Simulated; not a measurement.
# AlTe, r2SCAN: a self-consistent calculation at fixed positions

Program: an electronic-structure code (development build), plane waves with its own PAW datasets. The cell is a known structure type with other elements put in, at an estimated volume. It was generated, and needn't be a real material.

## Input

Lengths are in Å, energies in eV and positions fractional. Keys for the starting density, mixing and convergence are left out.

```yaml
crystal:
  lattice:
    - [0.0, 3.093968, 3.093968]
    - [3.093968, 0.0, 3.093968]
    - [3.093968, 3.093968, 0.0]
  atoms:
    - { symbol: Al, position: [0.0, 0.0, 0.0] }
    - { symbol: Te, position: [0.25, 0.25, 0.25] }
kpoints:
  mp_grid: { grid: [5, 5, 5], shift: [0.0, 0.0, 0.0] }
magnetization:
  spin_polarized: false
scf:
  occupations: { method: fermi_dirac }
  lower_state_search: "off"
hamiltonian:
  pseudopotentials: { kind: paw }
  xc: r2scan
basis:
  ecutwfc: 500
```

## Result

- Free energy: -7535.0476 eV per cell, -3767.5238 eV per atom (its zero depends on the PAW datasets)
- Energy extrapolated to zero smearing: -7535.0144 eV per cell
- Valence electrons: 19
- k-points at the start of the run: 10
- Spin: not polarised

Electrons near each atom are the smooth valence density's integral over a sphere (radii in Å: Al 1.40, Te 1.40). The spheres may overlap, only waves up to 11 Å⁻¹ are summed, and the values aren't ionic charges.

| Atom | Electrons |
|---|---|
| Al 1 | 2.02 |
| Te 2 | 14.21 |

Long-wave Fourier components of the smooth valence density, as its integral over the cell times exp(-iG·r), in electrons:

| h k l | d, Å | Re | Im |
|---|---|---|---|
| 0 0 1 | 3.573 | 0.83 | -10.7 |
| 0 1 0 | 3.573 | 0.83 | -10.7 |
| 1 0 0 | 3.573 | 0.83 | -10.7 |
| 1 1 1 | 3.573 | 0.83 | 10.7 |
| 0 1 1 | 3.094 | -9.10 | 0.00 |
| 1 0 1 | 3.094 | -9.10 | 0.00 |
| 1 1 0 | 3.094 | -9.10 | 0.00 |
| 0 1 -1 | 2.188 | 6.67 | 0.00 |
| 1 0 -1 | 2.188 | 6.67 | 0.00 |
| 1 1 2 | 2.188 | 6.67 | 0.00 |
| 1 2 1 | 2.188 | 6.67 | 0.00 |
| 1 -1 0 | 2.188 | 6.67 | 0.00 |
| 2 1 1 | 2.188 | 6.67 | 0.00 |
| 0 1 2 | 1.866 | -0.18 | 5.36 |

This state isn't known to be the ground state.
